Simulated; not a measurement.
# Sc2Mg2O2C2, a composed functional: a self-consistent calculation at fixed positions

Program: an electronic-structure code (development build), plane waves with its own PAW datasets. The cell is a known structure type with other elements put in, at an estimated volume. It was generated, and needn't be a real material.

## Input

Lengths are in Å, energies in eV and positions fractional. Keys for the starting density, mixing and convergence are left out.

```yaml
crystal:
  lattice:
    - [1.645431, 2.849964, 0.0]
    - [-1.645431, 2.849964, 0.0]
    - [0.0, -1.899976, 10.134017]
  atoms:
    - { symbol: Sc, position: [0.0, 0.0, 0.0] }
    - { symbol: Sc, position: [0.5, 0.5, 0.5] }
    - { symbol: Mg, position: [0.73919, 0.73919, 0.21757] }
    - { symbol: Mg, position: [0.26081, 0.26081, 0.78243] }
    - { symbol: O, position: [0.19972, 0.19972, 0.59916] }
    - { symbol: O, position: [0.80028, 0.80028, 0.40084] }
    - { symbol: C, position: [0.61816, 0.61816, 0.85448] }
    - { symbol: C, position: [0.38184, 0.38184, 0.14552] }
kpoints:
  mp_grid: { grid: [5, 5, 1], shift: [0, 0, 0] }
magnetization:
  spin_polarized: false
scf:
  occupations: { method: fermi_dirac }
hamiltonian:
  pseudopotentials: { kind: paw }
  xc:
    exchange: pbe
    correlation: pbe
    exx: { coeff: 0.234, omega: 0.25 }
basis:
  ecutwfc: 420
```

## Result

The hybrid ran on the mesh above. Its free energy and density were then corrected to a 6×6×2 mesh, by adding the change that a PBE run showed between the two meshes.

- Free energy: -9760.0110 eV per cell, -1220.0014 eV per atom (its zero depends on the PAW datasets)
- Valence electrons: 62
- k-points at the start of the run: 9
- Spin: not polarised

Electrons near each atom are the smooth valence density's integral over a sphere (radii in Å: Sc 1.40, Mg 1.40, O 0.95, C 1.06). The spheres may overlap, only waves up to 11 Å⁻¹ are summed, and the values aren't ionic charges.

| Atom | Electrons |
|---|---|
| Sc 1 | 9.80 |
| Sc 2 | 9.82 |
| Mg 3 | 10.19 |
| Mg 4 | 10.19 |
| O 5 | 5.81 |
| O 6 | 5.81 |
| C 7 | 3.75 |
| C 8 | 3.75 |

Long-wave Fourier components of the smooth valence density, as its integral over the cell times exp(-iG·r), in electrons:

| h k l | d, Å | Re | Im |
|---|---|---|---|
| 0 0 1 | 10.134 | -0.92 | 0.00 |
| 0 0 2 | 5.067 | 3.39 | 0.00 |
| 0 0 3 | 3.378 | -10.9 | 0.00 |
| 0 1 0 | 2.837 | -1.49 | 0.00 |
| 1 0 0 | 2.837 | -1.49 | 0.00 |
| 1 1 -1 | 2.837 | -1.49 | 0.00 |
| 0 1 -1 | 2.801 | -8.60 | 0.00 |
| 1 0 -1 | 2.801 | -8.60 | 0.00 |
| 1 1 0 | 2.801 | -8.60 | 0.00 |
| 0 1 1 | 2.668 | 22.8 | 0.00 |
| 1 0 1 | 2.668 | 22.8 | 0.00 |
| 1 1 -2 | 2.668 | 22.7 | 0.00 |
| 0 1 -2 | 2.581 | 7.22 | 0.00 |
| 1 0 -2 | 2.581 | 7.22 | 0.00 |

This state isn't known to be the ground state.
